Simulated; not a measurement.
# OPtLiSn, BLYP: a self-consistent calculation at fixed positions

Program: an electronic-structure code (development build), plane waves with its own PAW datasets. The cell is a known structure type with other elements put in, then strained and with its atoms displaced. It was generated, and needn't be a real material.

## Input

Lengths are in Å, energies in eV and positions fractional. Keys for the starting density, mixing and convergence are left out.

```yaml
crystal:
  lattice:
    - [0.020443, 2.958838, 2.991428]
    - [3.032326, -0.034181, 3.046052]
    - [2.96356, 2.944696, 0.034584]
  atoms:
    - { symbol: O, position: [0.452729, 0.514549, 0.467445] }
    - { symbol: Pt, position: [0.247173, 0.246137, 0.336696] }
    - { symbol: Li, position: [0.811501, 0.68623, 0.769825] }
    - { symbol: Sn, position: [0.991059, 0.998029, 0.024526] }
kpoints:
  mp_grid: { grid: [5, 5, 5], shift: [0.5, 0.5, 0.5] }
magnetization:
  spin_polarized: false
scf:
  occupations: { method: fermi_dirac }
  lower_state_search: "off"
hamiltonian:
  pseudopotentials: { kind: paw }
  xc: blyp
basis:
  ecutwfc: 420
```

## Result

- Free energy: -19361.6827 eV per cell, -4840.4207 eV per atom (its zero depends on the PAW datasets)
- Energy extrapolated to zero smearing: -19361.6592 eV per cell
- Valence electrons: 41
- k-points at the start of the run: 63
- Spin: not polarised

Electrons near each atom are the smooth valence density's integral over a sphere (radii in Å: O 0.95, Pt 1.40, Li 1.40, Sn 1.40). The spheres may overlap, only waves up to 11 Å⁻¹ are summed, and the values aren't ionic charges.

| Atom | Electrons |
|---|---|
| O 1 | 5.51 |
| Pt 2 | 17.30 |
| Li 3 | 3.15 |
| Sn 4 | 12.71 |

Long-wave Fourier components of the smooth valence density, as its integral over the cell times exp(-iG·r), in electrons:

| h k l | d, Å | Re | Im |
|---|---|---|---|
| 0 1 0 | 3.508 | 3.87 | -9.96 |
| 1 1 1 | 3.455 | 10.2 | 6.08 |
| 1 0 0 | 3.424 | 5.46 | -11.2 |
| 0 0 1 | 3.402 | -1.83 | -10.7 |
| 1 1 0 | 3.000 | -0.20 | 0.94 |
| 0 1 1 | 2.986 | 1.31 | 4.18 |
| 1 0 1 | 2.969 | 1.07 | 7.63 |
| 1 2 1 | 2.149 | 16.8 | -2.32 |
| 1 -1 0 | 2.123 | 16.7 | 0.32 |
| 0 1 -1 | 2.117 | 15.8 | 4.55 |
| 2 1 1 | 2.104 | 15.6 | -2.10 |
| 1 1 2 | 2.089 | 12.8 | -5.83 |
| 1 0 -1 | 2.086 | 15.7 | 4.67 |
| 1 2 0 | 1.828 | 2.15 | 4.16 |

This state isn't known to be the ground state.
